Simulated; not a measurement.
# MoO6CoSr2, HSE06: a self-consistent calculation at fixed positions

Program: an electronic-structure code (development build), plane waves with its own PAW datasets. The cell is strained, with displaced atoms. It was generated, and needn't be a real material.

## Input

Lengths are in Å, energies in eV and positions fractional. Keys for the starting density, mixing and convergence are left out.

```yaml
crystal:
  lattice:
    - [0.027359, 3.851522, 3.910006]
    - [3.992342, 0.004341, 3.933024]
    - [3.997603, 3.879802, -0.00092]
  atoms:
    - { symbol: Mo, position: [0.042408, 0.97721, 0.043936] }
    - { symbol: O, position: [0.754403, 0.248861, 0.241467] }
    - { symbol: O, position: [0.267464, 0.723328, 0.268897] }
    - { symbol: O, position: [0.214858, 0.761943, 0.759942] }
    - { symbol: O, position: [0.749984, 0.225694, 0.752907] }
    - { symbol: O, position: [0.209186, 0.257356, 0.744687] }
    - { symbol: O, position: [0.734485, 0.776158, 0.244033] }
    - { symbol: Co, position: [0.454958, 0.520901, 0.545822] }
    - { symbol: Sr, position: [0.211771, 0.2241, 0.281884] }
    - { symbol: Sr, position: [0.7347, 0.726427, 0.78198] }
kpoints:
  mp_grid: { grid: [2, 2, 2], shift: [0, 0, 0] }
magnetization:
  spin_polarized: false
scf:
  occupations: { method: fermi_dirac }
hamiltonian:
  pseudopotentials: { kind: paw }
  xc: hse06
basis:
  ecutwfc: 420
```

## Result

The hybrid ran on the mesh above. Its free energy and density were then corrected to a 4×4×4 mesh, by adding the change that a PBE run showed between the two meshes.

- Free energy: -20583.5311 eV per cell, -2058.3531 eV per atom (its zero depends on the PAW datasets)
- Valence electrons: 87
- k-points at the start of the run: 8
- Spin: not polarised

Electrons near each atom are the smooth valence density's integral over a sphere (radii in Å: Mo 1.40, O 0.95, Co 1.39, Sr 1.40). The spheres may overlap, only waves up to 11 Å⁻¹ are summed, and the values aren't ionic charges.

| Atom | Electrons |
|---|---|
| Mo 1 | 13.86 |
| O 2 | 5.73 |
| O 3 | 5.92 |
| O 4 | 5.77 |
| O 5 | 5.67 |
| O 6 | 5.80 |
| O 7 | 5.69 |
| Co 8 | 17.42 |
| Sr 9 | 8.07 |
| Sr 10 | 8.05 |

Long-wave Fourier components of the smooth valence density, as the integral over the cell of the density times exp(-iG·r), in electrons:

| h k l | d, Å | Re | Im |
|---|---|---|---|
| 0 0 1 | 4.542 | -3.95 | 1.48 |
| 1 1 1 | 4.539 | -5.95 | -1.72 |
| 0 1 0 | 4.533 | -3.13 | 3.15 |
| 1 0 0 | 4.498 | -1.56 | -5.97 |
| 0 1 1 | 3.981 | 20.1 | -5.78 |
| 1 1 0 | 3.922 | 21.8 | -1.93 |
| 1 0 1 | 3.863 | 19.8 | -0.14 |
| 1 2 1 | 2.802 | 17.7 | -1.20 |
| 1 0 -1 | 2.786 | 16.5 | 7.67 |
| 1 1 2 | 2.784 | 15.9 | -9.00 |
| 1 -1 0 | 2.761 | 17.0 | 5.25 |
| 0 1 -1 | 2.761 | 17.7 | 6.64 |
| 2 1 1 | 2.744 | 16.8 | -1.06 |
| 1 2 2 | 2.399 | -3.97 | 2.73 |

This state isn't known to be the ground state. Spin polarisation was switched off, and a magnetic state may lie much lower.
